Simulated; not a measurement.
# YbPd3B, a composed functional: a self-consistent calculation at fixed positions

Program: an electronic-structure code (development build), plane waves with its own PAW datasets. The cell is a known structure type with other elements put in, then strained and with its atoms displaced. It was generated, and needn't be a real material.

## Input

Lengths are in Å, energies in eV and positions fractional. Keys for the starting density, mixing and convergence are left out.

```yaml
crystal:
  lattice:
    - [3.936957, -0.05748, -0.005638]
    - [-0.05748, 4.069671, 0.029078]
    - [-0.005638, 0.029078, 3.970091]
  atoms:
    - { symbol: Yb, position: [0.00714, 0.004424, 0.01411] }
    - { symbol: Pd, position: [0.997172, 0.507567, 0.506806] }
    - { symbol: Pd, position: [0.491015, 0.999683, 0.514521] }
    - { symbol: Pd, position: [0.489257, 0.516383, 0.004667] }
    - { symbol: B, position: [0.513731, 0.4973, 0.481812] }
kpoints:
  mp_grid: { grid: [5, 5, 5], shift: [0.0, 0.0, 0.0] }
magnetization:
  spin_polarized: false
scf:
  occupations: { method: fermi_dirac }
  lower_state_search: "off"
hamiltonian:
  pseudopotentials: { kind: paw }
  xc: { exchange: { slater: 0.45, b88: 0.55 }, correlation: lyp }
basis:
  ecutwfc: 420
```

## Result

- Free energy: -34509.1020 eV per cell, -6901.8204 eV per atom (its zero depends on the PAW datasets)
- Energy extrapolated to zero smearing: -34509.0067 eV per cell
- Valence electrons: 81
- k-points at the start of the run: 63
- Spin: not polarised

Electrons near each atom are the smooth valence density's integral over a sphere (radii in Å: Yb 1.40, Pd 1.40, B 1.15). The spheres may overlap, only waves up to 11 Å⁻¹ are summed, and the values aren't ionic charges.

| Atom | Electrons |
|---|---|
| Yb 1 | 22.44 |
| Pd 2 | 17.99 |
| Pd 3 | 17.89 |
| Pd 4 | 17.97 |
| B 5 | 3.98 |

Long-wave Fourier components of the smooth valence density, as its integral over the cell times exp(-iG·r), in electrons:

| h k l | d, Å | Re | Im |
|---|---|---|---|
| 0 1 0 | 4.068 | 3.21 | 1.57 |
| 0 0 1 | 3.970 | 3.14 | -0.46 |
| 1 0 0 | 3.936 | 3.18 | -2.15 |
| 1 -1 0 | 2.870 | 5.95 | 0.12 |
| 0 1 1 | 2.862 | 6.04 | -0.19 |
| 0 1 -1 | 2.821 | 6.06 | 0.56 |
| 1 0 -1 | 2.799 | 5.93 | 0.29 |
| 1 0 1 | 2.791 | 5.88 | -2.59 |
| 1 1 0 | 2.789 | 5.97 | -1.95 |
| 1 -1 -1 | 2.339 | 39.9 | 5.32 |
| 1 -1 1 | 2.313 | 39.6 | -0.31 |
| 1 1 1 | 2.291 | 39.1 | -3.72 |
| 1 1 -1 | 2.273 | 38.9 | 1.76 |
| 0 2 0 | 2.034 | 35.1 | -2.87 |

This state isn't known to be the ground state.
